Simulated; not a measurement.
# K2Al2Ga2O8, PBE: a self-consistent calculation at fixed positions

Program: an electronic-structure code (development build), plane waves with its own PAW datasets. The cell is a known structure type with other elements put in, then strained and with its atoms displaced. It was generated, and needn't be a real material.

## Input

Lengths are in Å, energies in eV and positions fractional. Keys for the starting density, mixing and convergence are left out.

```yaml
crystal:
  lattice:
    - [5.320077, 0.000455, -0.001282]
    - [-2.659645, 4.603716, 0.000181]
    - [-0.002161, -0.000896, 8.964329]
  atoms:
    - { symbol: K, position: [0.983668, 0.989238, 0.250065] }
    - { symbol: K, position: [0.984382, 0.997577, 0.745091] }
    - { symbol: Al, position: [0.312952, 0.650043, 0.065382] }
    - { symbol: Al, position: [0.649903, 0.320507, 0.557007] }
    - { symbol: Ga, position: [0.317845, 0.641339, 0.434787] }
    - { symbol: Ga, position: [0.617822, 0.279439, 0.954096] }
    - { symbol: O, position: [0.326324, 0.679442, 0.237201] }
    - { symbol: O, position: [0.670166, 0.313868, 0.729174] }
    - { symbol: O, position: [0.594697, 0.002757, 0.014351] }
    - { symbol: O, position: [0.615336, 0.608338, 0.492448] }
    - { symbol: O, position: [0.9847, 0.587638, 0.002056] }
    - { symbol: O, position: [0.426911, 0.997758, 0.482213] }
    - { symbol: O, position: [0.420402, 0.383287, 0.993054] }
    - { symbol: O, position: [0.022031, 0.407337, 0.506797] }
kpoints:
  mp_grid: { grid: [4, 4, 2], shift: [0.0, 0.0, 0.0] }
magnetization:
  spin_polarized: false
scf:
  occupations: { method: fermi_dirac }
  lower_state_search: "off"
hamiltonian:
  pseudopotentials: { kind: paw }
  xc: pbe
basis:
  ecutwfc: 420
```

## Result

- Free energy: -16256.1782 eV per cell, -1161.1556 eV per atom (its zero depends on the PAW datasets)
- Energy extrapolated to zero smearing: -16255.9767 eV per cell
- Valence electrons: 98
- k-points at the start of the run: 20
- Spin: not polarised

Electrons near each atom are the smooth valence density's integral over a sphere (radii in Å: K 1.40, Al 1.40, Ga 1.40, O 0.95). The spheres may overlap, only waves up to 11 Å⁻¹ are summed, and the values aren't ionic charges.

| Atom | Electrons |
|---|---|
| K 1 | 7.79 |
| K 2 | 7.78 |
| Al 3 | 5.15 |
| Al 4 | 5.55 |
| Ga 5 | 14.99 |
| Ga 6 | 15.91 |
| O 7 | 5.88 |
| O 8 | 5.76 |
| O 9 | 6.00 |
| O 10 | 5.78 |
| O 11 | 5.72 |
| O 12 | 5.82 |
| O 13 | 6.05 |
| O 14 | 5.88 |

Long-wave Fourier components of the smooth valence density, as its integral over the cell times exp(-iG·r), in electrons:

| h k l | d, Å | Re | Im |
|---|---|---|---|
| 0 0 1 | 8.964 | -0.08 | -2.58 |
| 1 0 0 | 4.607 | -12.8 | 0.07 |
| 1 -1 0 | 4.606 | -12.2 | 0.76 |
| 0 1 0 | 4.604 | -7.69 | -2.23 |
| 0 0 2 | 4.482 | 26.4 | 9.61 |
| 1 0 -1 | 4.098 | 11.9 | 12.4 |
| 1 -1 -1 | 4.098 | -15.8 | -17.7 |
| 1 0 1 | 4.097 | -18.9 | 13.4 |
| 1 -1 1 | 4.096 | 13.6 | -15.6 |
| 0 1 -1 | 4.096 | -13.2 | -16.7 |
| 0 1 1 | 4.095 | 21.1 | -14.4 |
| 1 0 -2 | 3.213 | -25.2 | 6.75 |
| 1 -1 -2 | 3.213 | -17.5 | 1.03 |
| 0 1 -2 | 3.212 | -17.6 | 0.69 |

This state isn't known to be the ground state.
